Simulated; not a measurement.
# O2Sb4Ba4Mn4, PBE: a self-consistent calculation at fixed positions

Program: an electronic-structure code (development build), plane waves with its own PAW datasets. The cell is strained, with displaced atoms. It was generated, and needn't be a real material.

## Input

Lengths are in Å, energies in eV and positions fractional. Keys for the starting density, mixing and convergence are left out.

```yaml
crystal:
  lattice:
    - [4.830077, -0.077593, -0.009389]
    - [-2.482236, 4.065106, -0.00127]
    - [-0.039948, -0.029302, 20.195904]
  atoms:
    - { symbol: O, position: [0.367322, 0.670056, 0.756341] }
    - { symbol: O, position: [0.631008, 0.322491, 0.24342] }
    - { symbol: Sb, position: [0.370284, 0.653309, 0.388761] }
    - { symbol: Sb, position: [0.702535, 0.381363, 0.882741] }
    - { symbol: Sb, position: [0.336197, 0.666314, 0.113404] }
    - { symbol: Sb, position: [0.665315, 0.321019, 0.600961] }
    - { symbol: Ba, position: [0.955602, 0.95804, 0.26143] }
    - { symbol: Ba, position: [0.963832, 0.99576, 0.739544] }
    - { symbol: Ba, position: [0.000138, 0.995729, 0.003152] }
    - { symbol: Ba, position: [0.998497, 0.978625, 0.498978] }
    - { symbol: Mn, position: [0.330072, 0.710805, 0.652812] }
    - { symbol: Mn, position: [0.689039, 0.32017, 0.150671] }
    - { symbol: Mn, position: [0.299979, 0.687588, 0.854937] }
    - { symbol: Mn, position: [0.653894, 0.317614, 0.350532] }
kpoints:
  mp_grid: { grid: [5, 5, 1], shift: [0.0, 0.5, 0.5] }
magnetization:
  spin_polarized: false
scf:
  occupations: { method: fermi_dirac }
  lower_state_search: "off"
hamiltonian:
  pseudopotentials: { kind: paw }
  xc: pbe
basis:
  ecutwfc: 420
```

## Result

- Free energy: -66466.8126 eV per cell, -4747.6295 eV per atom (its zero depends on the PAW datasets)
- Energy extrapolated to zero smearing: -66466.3464 eV per cell
- Valence electrons: 172
- k-points at the start of the run: 13
- Spin: not polarised

Electrons near each atom are the smooth valence density's integral over a sphere (radii in Å: O 0.95, Sb 1.40, Ba 1.40, Mn 1.40). The spheres may overlap, only waves up to 11 Å⁻¹ are summed, and the values aren't ionic charges.

| Atom | Electrons |
|---|---|
| O 1 | 5.58 |
| O 2 | 5.59 |
| Sb 3 | 13.15 |
| Sb 4 | 13.15 |
| Sb 5 | 13.12 |
| Sb 6 | 13.13 |
| Ba 7 | 7.41 |
| Ba 8 | 7.42 |
| Ba 9 | 7.35 |
| Ba 10 | 7.37 |
| Mn 11 | 14.18 |
| Mn 12 | 14.40 |
| Mn 13 | 14.28 |
| Mn 14 | 14.18 |

Long-wave Fourier components of the smooth valence density, as its integral over the cell times exp(-iG·r), in electrons:

| h k l | d, Å | Re | Im |
|---|---|---|---|
| 0 0 1 | 20.196 | -1.46 | -0.86 |
| 0 0 2 | 10.098 | -18.9 | 0.85 |
| 0 0 3 | 6.732 | -1.71 | 0.41 |
| 0 0 4 | 5.049 | -51.3 | -2.02 |
| 1 -1 0 | 4.202 | -33.4 | -1.39 |
| 1 -1 -1 | 4.115 | 10.4 | 5.38 |
| 1 -1 1 | 4.112 | -17.2 | -4.32 |
| 1 0 0 | 4.082 | -29.0 | 4.31 |
| 0 0 5 | 4.039 | -2.17 | 1.88 |
| 0 1 0 | 4.025 | -26.0 | 4.39 |
| 1 0 -1 | 4.005 | -13.6 | -5.91 |
| 1 0 1 | 3.997 | 23.8 | 3.11 |
| 0 1 -1 | 3.949 | 17.5 | 0.89 |
| 0 1 1 | 3.945 | -24.6 | 3.66 |

This state isn't known to be the ground state.
